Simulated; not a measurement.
# Ge8Mn8SrCa3, r2SCAN: a self-consistent calculation at fixed positions

Program: an electronic-structure code (development build), plane waves with its own PAW datasets. The cell is a crystal's, with a point defect. It was generated, and needn't be a real material.

## Input

Lengths are in Å, energies in eV and positions fractional. Keys for the starting density, mixing and convergence are left out.

```yaml
crystal:
  lattice:
    - [-2.1192, 2.163503, 5.543534]
    - [8.531122, -0.046329, 0.038576]
    - [-0.046329, 8.489442, 0.045318]
  atoms:
    - { symbol: Ge, position: [0.73556, 0.165838, 0.304592] }
    - { symbol: Ge, position: [0.77137, 0.71591, 0.310994] }
    - { symbol: Ge, position: [0.772064, 0.204911, 0.787373] }
    - { symbol: Ge, position: [0.753907, 0.677823, 0.818213] }
    - { symbol: Ge, position: [0.194118, 0.332215, 0.201665] }
    - { symbol: Ge, position: [0.241657, 0.812378, 0.171683] }
    - { symbol: Ge, position: [0.25997, 0.312034, 0.680109] }
    - { symbol: Ge, position: [0.235534, 0.818464, 0.695287] }
    - { symbol: Mn, position: [0.507323, 0.127395, 0.621626] }
    - { symbol: Mn, position: [0.465985, 0.61116, 0.637864] }
    - { symbol: Mn, position: [0.502156, 0.121508, 0.112772] }
    - { symbol: Mn, position: [0.549771, 0.618687, 0.119263] }
    - { symbol: Mn, position: [0.504991, 0.374563, 0.87793] }
    - { symbol: Mn, position: [0.443541, 0.866739, 0.87419] }
    - { symbol: Mn, position: [0.5012, 0.346745, 0.373631] }
    - { symbol: Mn, position: [0.49033, 0.863461, 0.376859] }
    - { symbol: Sr, position: [0.983947, 0.991481, 0.988686] }
    - { symbol: Ca, position: [0.987577, 0.516709, 0.017922] }
    - { symbol: Ca, position: [0.003896, 0.025272, 0.503949] }
    - { symbol: Ca, position: [0.01563, 0.510082, 0.51339] }
kpoints:
  mp_grid: { grid: [3, 3, 3], shift: [0.0, 0.0, 0.5] }
magnetization:
  spin_polarized: false
scf:
  occupations: { method: cold, width: 0.104 }
  lower_state_search: "off"
hamiltonian:
  pseudopotentials: { kind: paw }
  xc: r2scan
basis:
  ecutwfc: 500
```

## Result

- Free energy: -74668.1173 eV per cell, -3733.4059 eV per atom (its zero depends on the PAW datasets)
- Energy extrapolated to zero smearing: -74668.1142 eV per cell
- Valence electrons: 272
- k-points at the start of the run: 14
- Spin: not polarised

Electrons near each atom are the smooth valence density's integral over a sphere (radii in Å: Ge 1.40, Mn 1.40, Sr 1.40, Ca 1.40). The spheres may overlap, only waves up to 11 Å⁻¹ are summed, and the values aren't ionic charges.

| Atom | Electrons |
|---|---|
| Ge 1 | 13.18 |
| Ge 2 | 13.07 |
| Ge 3 | 13.06 |
| Ge 4 | 13.09 |
| Ge 5 | 12.94 |
| Ge 6 | 13.08 |
| Ge 7 | 13.16 |
| Ge 8 | 13.21 |
| Mn 9 | 14.42 |
| Mn 10 | 14.29 |
| Mn 11 | 14.25 |
| Mn 12 | 14.37 |
| Mn 13 | 14.33 |
| Mn 14 | 14.42 |
| Mn 15 | 14.29 |
| Mn 16 | 14.37 |
| Sr 17 | 8.09 |
| Ca 18 | 8.40 |
| Ca 19 | 8.35 |
| Ca 20 | 8.38 |

Long-wave Fourier components of the smooth valence density, as its integral over the cell times exp(-iG·r), in electrons:

| h k l | d, Å | Re | Im |
|---|---|---|---|
| 0 1 0 | 7.986 | -0.04 | 0.10 |
| 0 0 1 | 7.899 | 0.87 | 2.53 |
| 0 1 1 | 5.984 | -2.30 | 4.37 |
| 1 0 1 | 5.603 | 8.36 | 0.38 |
| 1 -1 0 | 5.560 | -6.18 | -4.55 |
| 1 0 0 | 5.541 | -65.6 | -1.91 |
| 1 -1 1 | 5.313 | 4.52 | -8.87 |
| 0 1 -1 | 5.308 | -4.81 | 11.3 |
| 1 1 1 | 4.095 | 5.72 | 3.14 |
| 1 -1 -1 | 4.038 | -5.06 | -6.23 |
| 0 2 0 | 3.993 | -38.7 | 0.08 |
| 1 0 2 | 3.978 | -33.7 | -6.23 |
| 1 -2 0 | 3.969 | -43.1 | -2.62 |
| 0 0 2 | 3.950 | -36.8 | -4.84 |

This state isn't known to be the ground state.
